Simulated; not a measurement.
# Cu4Zn2Si2S8, a composed functional: a self-consistent calculation at fixed positions

Program: an electronic-structure code (development build), plane waves with its own PAW datasets. The cell is strained, with displaced atoms. It was generated, and needn't be a real material.

## Input

Lengths are in Å, energies in eV and positions fractional. Keys for the starting density, mixing and convergence are left out.

```yaml
crystal:
  lattice:
    - [7.461219, -0.000138, -0.017229]
    - [-0.000119, 6.389839, -0.044772]
    - [-0.014222, -0.042948, 6.163266]
  atoms:
    - { symbol: Cu, position: [0.244127, 0.180651, 0.321292] }
    - { symbol: Cu, position: [0.25351, 0.83092, 0.826169] }
    - { symbol: Cu, position: [0.760599, 0.16822, 0.333207] }
    - { symbol: Cu, position: [0.728061, 0.834303, 0.812697] }
    - { symbol: Zn, position: [0.008566, 0.335824, 0.836618] }
    - { symbol: Zn, position: [0.495998, 0.679216, 0.341981] }
    - { symbol: Si, position: [0.999386, 0.664513, 0.323597] }
    - { symbol: Si, position: [0.481748, 0.337945, 0.827262] }
    - { symbol: S, position: [0.98915, 0.372225, 0.454751] }
    - { symbol: S, position: [0.499659, 0.63622, 0.970442] }
    - { symbol: S, position: [0.009216, 0.668996, 0.998553] }
    - { symbol: S, position: [0.509248, 0.303633, 0.50424] }
    - { symbol: S, position: [0.277825, 0.152365, 0.968031] }
    - { symbol: S, position: [0.230859, 0.816294, 0.466364] }
    - { symbol: S, position: [0.72718, 0.158722, 0.948151] }
    - { symbol: S, position: [0.754912, 0.821878, 0.467643] }
kpoints:
  mp_grid: { grid: [3, 3, 3], shift: [0.5, 0.5, 0.0] }
magnetization:
  spin_polarized: false
scf:
  occupations: { method: fermi_dirac, width: 0.0888 }
  lower_state_search: "off"
hamiltonian:
  pseudopotentials: { kind: paw }
  xc:
    exchange: { pbe: { weight: 1.0, kappa: 0.549, mu: 0.2134 } }
    correlation: pbesol
basis:
  ecutwfc: 420
```

## Result

- Free energy: -41614.0558 eV per cell, -2600.8785 eV per atom (its zero depends on the PAW datasets)
- Energy extrapolated to zero smearing: -41614.0557 eV per cell
- Valence electrons: 156
- k-points at the start of the run: 14
- Spin: not polarised

Electrons near each atom are the smooth valence density's integral over a sphere (radii in Å: Cu 1.40, Zn 1.40, Si 1.40, S 1.32). The spheres may overlap, only waves up to 11 Å⁻¹ are summed, and the values aren't ionic charges.

| Atom | Electrons |
|---|---|
| Cu 1 | 18.63 |
| Cu 2 | 18.80 |
| Cu 3 | 18.69 |
| Cu 4 | 18.81 |
| Zn 5 | 11.28 |
| Zn 6 | 11.45 |
| Si 7 | 4.24 |
| Si 8 | 4.18 |
| S 9 | 5.62 |
| S 10 | 5.57 |
| S 11 | 5.60 |
| S 12 | 5.59 |
| S 13 | 5.61 |
| S 14 | 5.56 |
| S 15 | 5.46 |
| S 16 | 5.58 |

Long-wave Fourier components of the smooth valence density, as its integral over the cell times exp(-iG·r), in electrons:

| h k l | d, Å | Re | Im |
|---|---|---|---|
| 1 0 0 | 7.461 | -1.91 | -0.96 |
| 0 1 0 | 6.389 | 19.5 | 0.33 |
| 0 0 1 | 6.163 | -1.84 | 1.16 |
| 1 -1 0 | 4.853 | -2.81 | 16.3 |
| 1 1 0 | 4.853 | -2.65 | -12.7 |
| 1 0 -1 | 4.762 | 6.17 | -10.1 |
| 1 0 1 | 4.741 | 4.01 | 2.81 |
| 0 1 -1 | 4.467 | 32.3 | 13.0 |
| 0 1 1 | 4.405 | -32.3 | 16.0 |
| 1 1 -1 | 3.838 | -3.77 | 5.36 |
| 1 -1 1 | 3.827 | -4.04 | -8.84 |
| 1 -1 -1 | 3.799 | -3.49 | 5.65 |
| 1 1 1 | 3.788 | -4.08 | -7.45 |
| 2 0 0 | 3.731 | -40.6 | -3.58 |

This state isn't known to be the ground state.
